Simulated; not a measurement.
# La2S4Rb2, a composed functional: a self-consistent calculation at fixed positions

Program: an electronic-structure code (development build), plane waves with its own PAW datasets. The cell is strained, with displaced atoms. It was generated, and needn't be a real material.

## Input

Lengths are in Å, energies in eV and positions fractional. Keys for the starting density, mixing and convergence are left out.

```yaml
crystal:
  lattice:
    - [6.495329, 3.719641, 0.120944]
    - [-2.130302, 3.659353, -0.020675]
    - [-2.021724, 1.239997, 7.486185]
  atoms:
    - { symbol: La, position: [0.264387, 0.254005, 0.51543] }
    - { symbol: La, position: [0.76596, 0.764262, 0.515967] }
    - { symbol: S, position: [0.111162, 0.64613, 0.694295] }
    - { symbol: S, position: [0.62002, 0.139237, 0.71581] }
    - { symbol: S, position: [0.388183, 0.841848, 0.268312] }
    - { symbol: S, position: [0.877305, 0.356248, 0.277632] }
    - { symbol: Rb, position: [0.021887, 0.990842, 0.001171] }
    - { symbol: Rb, position: [0.502196, 0.513827, 0.992228] }
kpoints:
  mp_grid: { grid: [3, 5, 3], shift: [0.5, 0.0, 0.0] }
magnetization:
  spin_polarized: false
scf:
  occupations: { method: fermi_dirac }
  lower_state_search: "off"
hamiltonian:
  pseudopotentials: { kind: paw }
  xc: { exchange: rpbe, correlation: pbe }
basis:
  ecutwfc: 420
```

## Result

- Free energy: -22704.2758 eV per cell, -2838.0345 eV per atom (its zero depends on the PAW datasets)
- Energy extrapolated to zero smearing: -22704.2758 eV per cell
- Valence electrons: 64
- k-points at the start of the run: 23
- Spin: not polarised

Electrons near each atom are the smooth valence density's integral over a sphere (radii in Å: La 1.40, S 1.32, Rb 1.40). The spheres may overlap, only waves up to 11 Å⁻¹ are summed, and the values aren't ionic charges.

| Atom | Electrons |
|---|---|
| La 1 | 8.14 |
| La 2 | 8.16 |
| S 3 | 5.45 |
| S 4 | 5.40 |
| S 5 | 5.32 |
| S 6 | 5.32 |
| Rb 7 | 7.50 |
| Rb 8 | 7.51 |

Long-wave Fourier components of the smooth valence density, as its integral over the cell times exp(-iG·r), in electrons:

| h k l | d, Å | Re | Im |
|---|---|---|---|
| 0 0 1 | 7.513 | -7.14 | 1.60 |
| 1 0 0 | 7.420 | -0.06 | -0.42 |
| 1 0 -1 | 5.667 | -0.71 | -0.61 |
| 1 0 1 | 4.962 | -0.96 | -0.76 |
| 0 1 0 | 4.086 | 0.24 | 1.13 |
| 0 1 1 | 4.065 | 0.33 | 0.78 |
| 0 0 2 | 3.757 | 8.06 | -3.56 |
| 2 0 0 | 3.710 | 1.39 | 0.47 |
| 1 -1 -1 | 3.633 | 0.15 | -1.46 |
| 1 1 0 | 3.622 | 1.19 | 0.75 |
| 1 0 -2 | 3.546 | 1.29 | -0.17 |
| 1 -1 0 | 3.538 | 6.56 | -0.69 |
| 2 0 -1 | 3.516 | 6.27 | -1.88 |
| 1 1 1 | 3.501 | 6.22 | -4.59 |

This state isn't known to be the ground state.
